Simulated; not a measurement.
# W6Cs2N, r2SCAN: a self-consistent calculation at fixed positions

Program: an electronic-structure code (development build), plane waves with its own PAW datasets. The cell is a known structure type with other elements put in, at an estimated volume. It was generated, and needn't be a real material.

## Input

Lengths are in Å, energies in eV and positions fractional. Keys for the starting density, mixing and convergence are left out.

```yaml
crystal:
  lattice:
    - [-3.34533, 3.34533, 4.727793]
    - [3.34533, -3.34533, 4.727793]
    - [3.34533, 3.34533, -4.727793]
  atoms:
    - { symbol: W, position: [0.199, 0.199, 0.0] }
    - { symbol: W, position: [0.801, 0.801, 0.0] }
    - { symbol: W, position: [0.197, 0.197, 0.394] }
    - { symbol: W, position: [0.197, 0.803, 0.0] }
    - { symbol: W, position: [0.803, 0.803, 0.606] }
    - { symbol: W, position: [0.803, 0.197, 0.0] }
    - { symbol: Cs, position: [0.75, 0.25, 0.5] }
    - { symbol: Cs, position: [0.25, 0.75, 0.5] }
    - { symbol: "N", position: [0.0, 0.0, 0.0] }
kpoints:
  mp_grid: { grid: [4, 4, 4], shift: [0.0, 0.0, 0.0] }
magnetization:
  spin_polarized: false
scf:
  occupations: { method: fermi_dirac }
  lower_state_search: "off"
hamiltonian:
  pseudopotentials: { kind: paw }
  xc: r2scan
basis:
  ecutwfc: 500
```

## Result

- Free energy: -74117.7509 eV per cell, -8235.3057 eV per atom (its zero depends on the PAW datasets)
- Energy extrapolated to zero smearing: -74117.5657 eV per cell
- Valence electrons: 107
- k-points at the start of the run: 13
- Spin: not polarised

Electrons near each atom are the smooth valence density's integral over a sphere (radii in Å: W 1.40, Cs 1.40, N 1.02). The spheres may overlap, only waves up to 11 Å⁻¹ are summed, and the values aren't ionic charges.

| Atom | Electrons |
|---|---|
| W 1 | 12.79 |
| W 2 | 12.79 |
| W 3 | 12.84 |
| W 4 | 12.84 |
| W 5 | 12.84 |
| W 6 | 12.84 |
| Cs 7 | 6.80 |
| Cs 8 | 6.80 |
| N 9 | 6.21 |

Long-wave Fourier components of the smooth valence density, as its integral over the cell times exp(-iG·r), in electrons:

| h k l | d, Å | Re | Im |
|---|---|---|---|
| 0 1 0 | 5.462 | 26.4 | 0.00 |
| 0 1 -1 | 5.462 | 26.4 | 0.00 |
| 1 0 0 | 5.462 | 26.4 | 0.00 |
| 1 0 -1 | 5.462 | 26.4 | 0.00 |
| 0 0 1 | 4.731 | 18.8 | 0.00 |
| 1 -1 0 | 4.731 | 18.8 | 0.00 |
| 1 1 -1 | 4.728 | 18.5 | 0.00 |
| 1 -1 1 | 3.345 | 1.68 | 0.00 |
| 1 -1 -1 | 3.345 | 1.68 | 0.00 |
| 0 2 -1 | 3.344 | 1.43 | 0.00 |
| 1 1 0 | 3.344 | 1.43 | 0.00 |
| 1 1 -2 | 3.344 | 1.43 | 0.00 |
| 2 0 -1 | 3.344 | 1.43 | 0.00 |
| 0 1 1 | 2.853 | 0.10 | 0.00 |

This state isn't known to be the ground state.
